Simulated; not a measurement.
# B2Fe3HoSnRu2, r2SCAN: a self-consistent calculation at fixed positions

Program: an electronic-structure code (development build), plane waves with its own PAW datasets. The cell is a stack of two films. It was generated, and needn't be a real material.

## Input

Lengths are in Å, energies in eV and positions fractional. Keys for the starting density, mixing and convergence are left out.

```yaml
crystal:
  lattice:
    - [4.790728, 0.013018, -0.011188]
    - [1.665734, 3.522126, -0.002834]
    - [-0.017411, 0.002193, 7.431057]
  atoms:
    - { symbol: B, position: [0.710426, 0.834647, 0.223581] }
    - { symbol: B, position: [0.146524, 0.673101, 0.103453] }
    - { symbol: Fe, position: [0.361939, 0.11118, 0.086228] }
    - { symbol: Fe, position: [0.490304, 0.464809, 0.278289] }
    - { symbol: Ho, position: [0.092461, 0.175703, 0.387759] }
    - { symbol: Fe, position: [0.60249, 0.565175, 0.542856] }
    - { symbol: Sn, position: [0.262212, 0.161976, 0.795488] }
    - { symbol: Ru, position: [0.969262, 0.867853, 0.687809] }
    - { symbol: Ru, position: [0.563267, 0.511096, 0.908923] }
kpoints:
  mp_grid: { grid: [4, 5, 3], shift: [0.5, 0.0, 0.5] }
magnetization:
  spin_polarized: false
scf:
  occupations: { method: fermi_dirac, width: 0.0119 }
  lower_state_search: standard
hamiltonian:
  pseudopotentials: { kind: paw }
  xc: r2scan
basis:
  ecutwfc: 500
```

## Result

- Free energy: -42909.8424 eV per cell, -4767.7603 eV per atom (its zero depends on the PAW datasets)
- Energy extrapolated to zero smearing: -42909.8370 eV per cell
- Valence electrons: 121
- k-points at the start of the run: 30
- Spin: not polarised

Electrons near each atom are the smooth valence density's integral over a sphere (radii in Å: B 1.15, Fe 1.40, Ho 1.40, Sn 1.40, Ru 1.40). The spheres may overlap, only waves up to 11 Å⁻¹ are summed, and the values aren't ionic charges.

| Atom | Electrons |
|---|---|
| B 1 | 2.85 |
| B 2 | 2.85 |
| Fe 3 | 16.96 |
| Fe 4 | 16.57 |
| Ho 5 | 19.30 |
| Fe 6 | 15.90 |
| Sn 7 | 13.05 |
| Ru 8 | 15.33 |
| Ru 9 | 15.32 |

Long-wave Fourier components of the smooth valence density, as its integral over the cell times exp(-iG·r), in electrons:

| h k l | d, Å | Re | Im |
|---|---|---|---|
| 0 0 1 | 7.431 | -6.11 | -1.71 |
| 1 0 0 | 4.325 | -18.4 | -15.1 |
| 1 0 -1 | 3.745 | -9.85 | -19.4 |
| 1 0 1 | 3.731 | -25.2 | -0.34 |
| 0 0 2 | 3.716 | -5.33 | 7.03 |
| 1 1 0 | 3.586 | 10.7 | -22.3 |
| 0 1 0 | 3.518 | -5.83 | -15.2 |
| 1 1 -1 | 3.234 | -8.13 | 10.2 |
| 1 1 1 | 3.226 | -17.7 | 12.4 |
| 0 1 1 | 3.180 | -9.03 | 0.47 |
| 0 1 -1 | 3.179 | 19.4 | -8.74 |
| 1 0 -2 | 2.825 | -12.6 | 3.93 |
| 1 0 2 | 2.812 | -2.94 | 9.35 |
| 1 1 -2 | 2.584 | -19.5 | -25.8 |

This state isn't known to be the ground state.
